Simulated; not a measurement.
# B8Ni6Sc2, r2SCAN: a self-consistent calculation at fixed positions

Program: an electronic-structure code (development build), plane waves with its own PAW datasets. The cell is a known structure type with other elements put in, then strained and with its atoms displaced. It was generated, and needn't be a real material.

## Input

Lengths are in Å, energies in eV and positions fractional. Keys for the starting density, mixing and convergence are left out.

```yaml
crystal:
  lattice:
    - [7.310332, 0.04069, -0.019968]
    - [-3.619927, 6.351463, 0.006032]
    - [-0.009072, -0.002074, 3.36531]
  atoms:
    - { symbol: B, position: [0.406724, 0.447585, 0.244339] }
    - { symbol: B, position: [0.949842, 0.428901, 0.769391] }
    - { symbol: B, position: [0.546761, 0.967524, 0.258882] }
    - { symbol: B, position: [0.596401, 0.544066, 0.757853] }
    - { symbol: B, position: [0.063671, 0.589501, 0.257917] }
    - { symbol: B, position: [0.456296, 0.070319, 0.705429] }
    - { symbol: Ni, position: [0.091039, 0.350122, 0.269444] }
    - { symbol: Ni, position: [0.753145, 0.070828, 0.732297] }
    - { symbol: Ni, position: [0.651514, 0.745926, 0.23519] }
    - { symbol: Ni, position: [0.912657, 0.65876, 0.76465] }
    - { symbol: Ni, position: [0.242821, 0.899762, 0.300998] }
    - { symbol: Ni, position: [0.314851, 0.250387, 0.716068] }
    - { symbol: Sc, position: [0.697546, 0.345708, 0.259067] }
    - { symbol: Sc, position: [0.331197, 0.655955, 0.758513] }
    - { symbol: B, position: [0.005285, 0.01013, 0.975522] }
    - { symbol: B, position: [0.986887, 0.980241, 0.495485] }
kpoints:
  mp_grid: { grid: [3, 3, 5], shift: [0.0, 0.5, 0.0] }
magnetization:
  spin_polarized: false
scf:
  occupations: { method: cold, width: 0.059 }
  lower_state_search: "off"
hamiltonian:
  pseudopotentials: { kind: paw }
  xc: r2scan
basis:
  ecutwfc: 500
```

## Result

- Free energy: -40608.5030 eV per cell, -2538.0314 eV per atom (its zero depends on the PAW datasets)
- Energy extrapolated to zero smearing: -40608.5037 eV per cell
- Valence electrons: 154
- k-points at the start of the run: 23
- Spin: not polarised

Electrons near each atom are the smooth valence density's integral over a sphere (radii in Å: B 1.15, Ni 1.38, Sc 1.40). The spheres may overlap, only waves up to 11 Å⁻¹ are summed, and the values aren't ionic charges.

| Atom | Electrons |
|---|---|
| B 1 | 3.03 |
| B 2 | 3.25 |
| B 3 | 2.98 |
| B 4 | 2.96 |
| B 5 | 3.29 |
| B 6 | 2.90 |
| Ni 7 | 18.27 |
| Ni 8 | 18.00 |
| Ni 9 | 18.12 |
| Ni 10 | 18.32 |
| Ni 11 | 18.16 |
| Ni 12 | 18.16 |
| Sc 13 | 9.99 |
| Sc 14 | 9.95 |
| B 15 | 3.05 |
| B 16 | 3.10 |

Long-wave Fourier components of the smooth valence density, as its integral over the cell times exp(-iG·r), in electrons:

| h k l | d, Å | Re | Im |
|---|---|---|---|
| 0 1 0 | 6.372 | -0.94 | 2.96 |
| 1 0 0 | 6.371 | 6.14 | -1.35 |
| 1 -1 0 | 6.311 | 2.51 | 4.17 |
| 1 1 0 | 3.691 | -22.3 | -0.72 |
| 1 -2 0 | 3.655 | -19.6 | 3.12 |
| 2 -1 0 | 3.655 | -21.7 | -5.27 |
| 0 0 1 | 3.365 | -8.63 | 0.52 |
| 0 2 0 | 3.186 | -20.5 | 1.94 |
| 2 0 0 | 3.186 | -29.9 | -2.52 |
| 2 -2 0 | 3.155 | -24.1 | 5.41 |
| 1 0 -1 | 2.982 | 8.16 | 5.62 |
| 0 1 -1 | 2.977 | -14.1 | 2.34 |
| 1 -1 -1 | 2.974 | -6.14 | -2.22 |
| 0 1 1 | 2.974 | 3.74 | 7.68 |

This state isn't known to be the ground state.
